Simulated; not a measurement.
# Cu2F4, ωPBEh: a self-consistent calculation at fixed positions

Program: an electronic-structure code (development build), plane waves with its own PAW datasets. The cell is strained, with displaced atoms. It was generated, and needn't be a real material.

## Input

Lengths are in Å, energies in eV and positions fractional. Keys for the starting density, mixing and convergence are left out.

```yaml
crystal:
  lattice:
    - [4.59428, 0.011033, -0.004003]
    - [0.010913, 4.609374, 0.025122]
    - [-0.388855, 0.01732, 3.281975]
  atoms:
    - { symbol: Cu, position: [0.997493, 0.98268, 0.005785], spin: 1.0 }
    - { symbol: Cu, position: [0.509059, 0.512795, 0.519236], spin: -1.0 }
    - { symbol: F, position: [0.291736, 0.3131, 0.061548], spin: 0.0 }
    - { symbol: F, position: [0.226418, 0.799901, 0.472619], spin: 0.0 }
    - { symbol: F, position: [0.697363, 0.697837, 0.996942], spin: 0.0 }
    - { symbol: F, position: [0.798462, 0.17874, 0.523582], spin: 0.0 }
kpoints:
  mp_grid: { grid: [4, 4, 6], shift: [0, 0, 0] }
magnetization:
  spin_polarized: true
scf:
  occupations: { method: fermi_dirac }
hamiltonian:
  pseudopotentials: { kind: paw }
  xc: wpbeh
basis:
  ecutwfc: 420
```

## Result

- Free energy: -16482.4863 eV per cell, -2747.0810 eV per atom (its zero depends on the PAW datasets)
- Energy extrapolated to zero smearing: -16482.4863 eV per cell
- Valence electrons: 66
- k-points at the start of the run: 52
- Spin: collinear
- Total spin moment of the cell: about 0.0 μB

Electrons near each atom are the smooth valence density's integral over a sphere (radii in Å: Cu 1.40, F 0.96). The spheres may overlap, only waves up to 11 Å⁻¹ are summed, and the values aren't ionic charges. The spin moments are the program's own, from other spheres that don't overlap.

| Atom | Electrons | Spin moment, μB |
|---|---|---|
| Cu 1 | 18.61 | 0.83 |
| Cu 2 | 18.80 | -0.82 |
| F 3 | 6.75 | 0.00 |
| F 4 | 6.78 | -0.01 |
| F 5 | 6.78 | 0.01 |
| F 6 | 6.75 | 0.01 |

Long-wave Fourier components of the smooth valence density, as its integral over the cell times exp(-iG·r), in electrons:

| h k l | d, Å | Re | Im |
|---|---|---|---|
| 0 1 0 | 4.609 | 0.16 | 3.54 |
| 1 0 0 | 4.562 | -0.86 | 0.81 |
| 0 0 1 | 3.281 | -0.18 | -0.95 |
| 1 1 0 | 3.252 | 31.6 | -0.29 |
| 1 -1 0 | 3.233 | 31.6 | 1.14 |
| 1 0 -1 | 2.828 | 26.2 | 1.47 |
| 0 1 1 | 2.687 | 19.3 | -0.73 |
| 0 1 -1 | 2.659 | 20.1 | 1.98 |
| 1 0 1 | 2.526 | 17.9 | -1.65 |
| 1 -1 -1 | 2.416 | 17.5 | -1.66 |
| 1 1 -1 | 2.404 | -17.5 | 0.93 |
| 0 2 0 | 2.305 | 11.3 | 0.28 |
| 2 0 0 | 2.281 | 9.31 | -0.26 |
| 1 1 1 | 2.226 | -14.3 | 5.32 |

This state isn't known to be the ground state.
